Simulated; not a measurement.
# Sc2Si2Gd2, PBE: a self-consistent calculation at fixed positions

Program: an electronic-structure code (development build), plane waves with its own PAW datasets. The cell is a known structure type with other elements put in, at an estimated volume. It was generated, and needn't be a real material.

## Input

Lengths are in Å, energies in eV and positions fractional. Keys for the starting density, mixing and convergence are left out.

```yaml
crystal:
  lattice:
    - [0.0, 4.26196178, 0.0]
    - [4.26196178, 0.0, 0.0]
    - [2.13098039, 2.13098039, -7.79272922]
  atoms:
    - { symbol: Sc, position: [0.5, 0.0, 0.0] }
    - { symbol: Sc, position: [0.0, 0.5, 0.0] }
    - { symbol: Si, position: [0.12, 0.12, 0.76] }
    - { symbol: Si, position: [0.88, 0.88, 0.24] }
    - { symbol: Gd, position: [0.3249, 0.3249, 0.3502] }
    - { symbol: Gd, position: [0.6751, 0.6751, 0.6498] }
kpoints:
  mp_grid: { grid: [5, 5, 3], shift: [0.5, 0.5, 0.0] }
magnetization:
  spin_polarized: true
scf:
  occupations: { method: fermi_dirac }
hamiltonian:
  pseudopotentials: { kind: paw }
  xc: pbe
basis:
  ecutwfc: 420
```

## Result

- Free energy: -24211.7070 eV per cell, -4035.2845 eV per atom (its zero depends on the PAW datasets)
- Energy extrapolated to zero smearing: -24211.6191 eV per cell
- Valence electrons: 66
- k-points at the start of the run: 24
- Spin: collinear
- Total spin moment of the cell: about 15.5 μB

Electrons near each atom are the smooth valence density's integral over a sphere (radii in Å: Sc 1.40, Si 1.40, Gd 1.40). The spheres may overlap, only waves up to 11 Å⁻¹ are summed, and the values aren't ionic charges. The spin moments are the program's own, from other spheres that don't overlap.

| Atom | Electrons | Spin moment, μB |
|---|---|---|
| Sc 1 | 9.62 | 0.10 |
| Sc 2 | 9.62 | 0.10 |
| Si 3 | 3.33 | -0.05 |
| Si 4 | 3.33 | -0.05 |
| Gd 5 | 15.67 | 7.18 |
| Gd 6 | 15.67 | 7.18 |

Long-wave Fourier components of the smooth valence density, as its integral over the cell times exp(-iG·r), in electrons:

| h k l | d, Å | Re | Im |
|---|---|---|---|
| 0 0 1 | 7.793 | 1.19 | 0.00 |
| 0 1 0 | 4.111 | -8.72 | 0.00 |
| 0 1 1 | 4.111 | -8.72 | 0.00 |
| 1 0 0 | 4.111 | -8.72 | 0.00 |
| 1 0 1 | 4.111 | -8.72 | 0.00 |
| 0 0 2 | 3.896 | 3.61 | 0.00 |
| 0 1 -1 | 3.295 | 20.2 | 0.00 |
| 1 0 -1 | 3.295 | 20.2 | 0.00 |
| 0 1 2 | 3.295 | 20.2 | 0.00 |
| 1 0 2 | 3.295 | 20.2 | 0.00 |
| 1 -1 0 | 3.014 | 10.5 | 0.00 |
| 1 1 1 | 3.014 | 10.5 | 0.00 |
| 1 1 0 | 2.811 | -23.3 | 0.00 |
| 1 -1 1 | 2.811 | -23.3 | 0.00 |

This state isn't known to be the ground state.
